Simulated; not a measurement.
# Br6K2Ir, HSE06: a self-consistent calculation at fixed positions

Program: an electronic-structure code (development build), plane waves with its own PAW datasets. The cell is a known structure type with other elements put in, then strained and with its atoms displaced. It was generated, and needn't be a real material.

## Input

Lengths are in Å, energies in eV and positions fractional. Keys for the starting density, mixing and convergence are left out.

```yaml
crystal:
  lattice:
    - [6.956633, -0.028897, 0.121394]
    - [-3.503342, 6.071546, -0.08438]
    - [0.097525, -0.02197, 5.565251]
  atoms:
    - { symbol: Br, position: [0.16499, 0.840115, 0.219264] }
    - { symbol: Br, position: [0.13466, 0.346792, 0.234301] }
    - { symbol: Br, position: [0.683646, 0.841057, 0.223854] }
    - { symbol: Br, position: [0.820546, 0.167374, 0.759394] }
    - { symbol: Br, position: [0.368681, 0.184822, 0.787996] }
    - { symbol: Br, position: [0.800226, 0.644066, 0.740717] }
    - { symbol: K, position: [0.330819, 0.6761, 0.725929] }
    - { symbol: K, position: [0.709183, 0.36722, 0.279315] }
    - { symbol: Ir, position: [0.01454, 0.992241, 0.029968] }
kpoints:
  mp_grid: { grid: [2, 2, 2], shift: [0, 0, 0] }
magnetization:
  spin_polarized: false
scf:
  occupations: { method: fermi_dirac }
hamiltonian:
  pseudopotentials: { kind: paw }
  xc: hse06
basis:
  ecutwfc: 420
```

## Result

The hybrid ran on the mesh above. Its free energy and density were then corrected to a 3×3×3 mesh, by adding the change that a PBE run showed between the two meshes.

- Free energy: -31730.4016 eV per cell, -3525.6002 eV per atom (its zero depends on the PAW datasets)
- Valence electrons: 77
- k-points at the start of the run: 8
- Spin: not polarised

Electrons near each atom are the smooth valence density's integral over a sphere (radii in Å: Br 1.40, K 1.40, Ir 1.40). The spheres may overlap, only waves up to 11 Å⁻¹ are summed, and the values aren't ionic charges.

| Atom | Electrons |
|---|---|
| Br 1 | 6.49 |
| Br 2 | 6.18 |
| Br 3 | 6.34 |
| Br 4 | 6.10 |
| Br 5 | 6.16 |
| Br 6 | 6.09 |
| K 7 | 7.81 |
| K 8 | 7.85 |
| Ir 9 | 16.30 |

Long-wave Fourier components of the smooth valence density, as its integral over the cell times exp(-iG·r), in electrons:

| h k l | d, Å | Re | Im |
|---|---|---|---|
| 0 1 0 | 6.057 | 10.7 | 0.94 |
| 1 -1 0 | 6.052 | 10.3 | -2.14 |
| 1 0 0 | 6.010 | 13.7 | 1.85 |
| 0 0 1 | 5.563 | 15.3 | -2.43 |
| 1 -1 1 | 4.167 | 10.8 | -4.10 |
| 1 0 1 | 4.137 | 15.8 | -9.37 |
| 0 1 -1 | 4.113 | 16.7 | 2.09 |
| 0 1 1 | 4.081 | 12.3 | -1.68 |
| 1 0 -1 | 4.029 | 9.10 | 4.12 |
| 1 -1 -1 | 4.027 | 16.0 | 0.50 |
| 1 -2 0 | 3.504 | 15.1 | -2.27 |
| 1 1 0 | 3.480 | 14.9 | -3.12 |
| 2 -1 0 | 3.477 | 14.2 | -0.34 |
| 0 2 0 | 3.028 | -1.13 | 2.53 |

This state isn't known to be the ground state.
